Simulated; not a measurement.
# SiP, PBE: a self-consistent calculation at fixed positions

Program: an electronic-structure code (development build), plane waves with its own PAW datasets. The cell is a known structure type with other elements put in, then strained and with its atoms displaced. It was generated, and needn't be a real material.

## Input

Lengths are in Å, energies in eV and positions fractional. Keys for the starting density, mixing and convergence are left out.

```yaml
crystal:
  lattice:
    - [0.012163, 2.490642, 2.500459]
    - [2.518161, -0.010597, 2.523219]
    - [2.491347, 2.486589, 0.016217]
  atoms:
    - { symbol: Si, position: [0.044327, 0.018056, 0.997495] }
    - { symbol: P, position: [0.312721, 0.23554, 0.199546] }
kpoints:
  mp_grid: { grid: [6, 6, 6], shift: [0.0, 0.0, 0.0] }
magnetization:
  spin_polarized: false
scf:
  occupations: { method: cold, width: 0.066 }
  lower_state_search: "off"
hamiltonian:
  pseudopotentials: { kind: paw }
  xc: pbe
basis:
  ecutwfc: 420
```

## Result

- Free energy: -1390.3382 eV per cell, -695.1691 eV per atom (its zero depends on the PAW datasets)
- Energy extrapolated to zero smearing: -1390.3378 eV per cell
- Valence electrons: 9
- k-points at the start of the run: 112
- Spin: not polarised

Electrons near each atom are the smooth valence density's integral over a sphere (radii in Å: Si 1.40, P 1.39). The spheres may overlap, only waves up to 11 Å⁻¹ are summed, and the values aren't ionic charges.

| Atom | Electrons |
|---|---|
| Si 1 | 4.17 |
| P 2 | 5.28 |

Long-wave Fourier components of the smooth valence density, as its integral over the cell times exp(-iG·r), in electrons:

| h k l | d, Å | Re | Im |
|---|---|---|---|
| 0 1 0 | 2.908 | 1.15 | -1.80 |
| 1 1 1 | 2.892 | 0.85 | 1.30 |
| 1 0 0 | 2.873 | 0.28 | -1.79 |
| 0 0 1 | 2.867 | 1.46 | -1.54 |
| 1 1 0 | 2.503 | -0.56 | 0.10 |
| 0 1 1 | 2.498 | -0.46 | -0.53 |
| 1 0 1 | 2.494 | -0.58 | -0.07 |
| 1 2 1 | 1.782 | -0.05 | 0.06 |
| 1 -1 0 | 1.770 | -0.05 | -0.01 |
| 2 1 1 | 1.765 | -0.11 | 0.09 |
| 1 1 2 | 1.760 | -0.09 | 0.05 |
| 1 0 -1 | 1.755 | -0.07 | 0.01 |
| 1 2 0 | 1.517 | -0.28 | -0.12 |
| 0 2 1 | 1.516 | -0.18 | -0.24 |

This state isn't known to be the ground state.
